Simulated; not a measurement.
# S6P2Tl2, PBEsol: a self-consistent calculation at fixed positions

Program: an electronic-structure code (development build), plane waves with its own PAW datasets. The cell is strained, with displaced atoms. It was generated, and needn't be a real material.

## Input

Lengths are in Å, energies in eV and positions fractional. Keys for the starting density, mixing and convergence are left out.

```yaml
crystal:
  lattice:
    - [0.038936, 6.883419, -0.023025]
    - [3.872417, -3.43437, 4.453988]
    - [3.90166, 3.479181, -4.445463]
  atoms:
    - { symbol: S, position: [0.507843, 0.310997, 0.298527] }
    - { symbol: S, position: [0.490231, 0.695128, 0.691245] }
    - { symbol: P, position: [0.345066, 0.341167, 0.657567] }
    - { symbol: P, position: [0.656015, 0.662188, 0.333997] }
    - { symbol: Tl, position: [0.00868, 0.733374, 0.723841] }
    - { symbol: Tl, position: [0.004811, 0.257339, 0.253722] }
    - { symbol: S, position: [0.467002, 0.220624, 0.769608] }
    - { symbol: S, position: [0.985384, 0.235665, 0.780864] }
    - { symbol: S, position: [0.532724, 0.775744, 0.225283] }
    - { symbol: S, position: [0.014921, 0.779896, 0.219898] }
kpoints:
  mp_grid: { grid: [4, 3, 3], shift: [0.5, 0.0, 0.5] }
magnetization:
  spin_polarized: false
scf:
  occupations: { method: gaussian, width: 0.0349 }
  lower_state_search: "off"
hamiltonian:
  pseudopotentials: { kind: paw }
  xc: pbesol
basis:
  ecutwfc: 420
```

## Result

- Free energy: -29383.7245 eV per cell, -2938.3725 eV per atom (its zero depends on the PAW datasets)
- Energy extrapolated to zero smearing: -29383.7245 eV per cell
- Valence electrons: 72
- k-points at the start of the run: 18
- Spin: not polarised

Electrons near each atom are the smooth valence density's integral over a sphere (radii in Å: S 1.32, P 1.39, Tl 1.40). The spheres may overlap, only waves up to 11 Å⁻¹ are summed, and the values aren't ionic charges.

| Atom | Electrons |
|---|---|
| S 1 | 5.58 |
| S 2 | 5.57 |
| P 3 | 5.83 |
| P 4 | 5.98 |
| Tl 5 | 11.12 |
| Tl 6 | 11.13 |
| S 7 | 5.47 |
| S 8 | 5.44 |
| S 9 | 5.54 |
| S 10 | 5.46 |

Long-wave Fourier components of the smooth valence density, as the integral over the cell of the density times exp(-iG·r), in electrons:

| h k l | d, Å | Re | Im |
|---|---|---|---|
| 0 1 0 | 5.854 | -5.97 | 0.02 |
| 0 0 1 | 5.841 | -5.88 | -0.34 |
| 1 -1 1 | 5.457 | 8.34 | -1.03 |
| 1 0 0 | 5.421 | 7.89 | -0.93 |
| 1 0 1 | 5.183 | 10.2 | 0.25 |
| 1 -1 0 | 5.124 | 8.50 | 0.29 |
| 0 1 -1 | 4.438 | 8.60 | -0.70 |
| 0 1 1 | 3.887 | -2.68 | -1.85 |
| 2 -1 1 | 3.442 | 13.1 | -0.48 |
| 1 -1 2 | 3.377 | -2.45 | -0.10 |
| 1 -2 1 | 3.366 | -1.59 | -0.10 |
| 1 1 0 | 3.365 | -1.05 | -0.09 |
| 1 0 -1 | 3.344 | -1.99 | 0.20 |
| 1 0 2 | 3.178 | -11.7 | -1.01 |

This state isn't known to be the ground state.
